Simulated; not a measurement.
# Zn2AgAu, ωPBEh: a self-consistent calculation at fixed positions

Program: an electronic-structure code (development build), plane waves with its own PAW datasets. The cell is strained, with displaced atoms. It was generated, and needn't be a real material.

## Input

Lengths are in Å, energies in eV and positions fractional. Keys for the starting density, mixing and convergence are left out.

```yaml
crystal:
  lattice:
    - [-0.00266, 3.149861, 3.168265]
    - [3.158839, 0.012974, 3.152631]
    - [3.174587, 3.149975, -0.002774]
  atoms:
    - { symbol: Zn, position: [0.253364, 0.144863, 0.302982] }
    - { symbol: Zn, position: [0.698021, 0.780028, 0.822244] }
    - { symbol: Ag, position: [0.997081, 0.997645, 0.996084] }
    - { symbol: Au, position: [0.477806, 0.464524, 0.577678] }
kpoints:
  mp_grid: { grid: [3, 3, 3], shift: [0, 0, 0] }
magnetization:
  spin_polarized: false
scf:
  occupations: { method: fermi_dirac }
hamiltonian:
  pseudopotentials: { kind: paw }
  xc: wpbeh
basis:
  ecutwfc: 420
```

## Result

The hybrid ran on the mesh above. Its free energy and density were then corrected to a 5×5×5 mesh, by adding the change that a PBE run showed between the two meshes.

- Free energy: -27370.4768 eV per cell, -6842.6192 eV per atom (its zero depends on the PAW datasets)
- Valence electrons: 62
- k-points at the start of the run: 14
- Spin: not polarised

Electrons near each atom are the smooth valence density's integral over a sphere (radii in Å: Zn 1.40, Ag 1.40, Au 1.40). The spheres may overlap, only waves up to 11 Å⁻¹ are summed, and the values aren't ionic charges.

| Atom | Electrons |
|---|---|
| Zn 1 | 11.42 |
| Zn 2 | 11.41 |
| Ag 3 | 18.26 |
| Au 4 | 17.98 |

Long-wave Fourier components of the smooth valence density, as its integral over the cell times exp(-iG·r), in electrons:

| h k l | d, Å | Re | Im |
|---|---|---|---|
| 0 0 1 | 3.653 | 3.30 | 6.31 |
| 1 0 0 | 3.653 | -2.37 | -2.12 |
| 1 1 1 | 3.649 | -4.93 | 2.56 |
| 0 1 0 | 3.629 | 8.46 | -1.00 |
| 0 1 1 | 3.168 | 9.81 | -0.28 |
| 1 1 0 | 3.162 | 9.03 | -1.61 |
| 1 0 1 | 3.143 | 7.82 | 0.50 |
| 1 0 -1 | 2.244 | 28.0 | 11.9 |
| 1 1 2 | 2.236 | 28.4 | -9.06 |
| 2 1 1 | 2.234 | 31.6 | 2.88 |
| 1 2 1 | 2.231 | 27.9 | 3.87 |
| 1 -1 0 | 2.227 | 29.3 | -1.62 |
| 0 1 -1 | 2.225 | 26.3 | 12.9 |
| 0 1 2 | 1.913 | -2.40 | 8.32 |

This state isn't known to be the ground state.
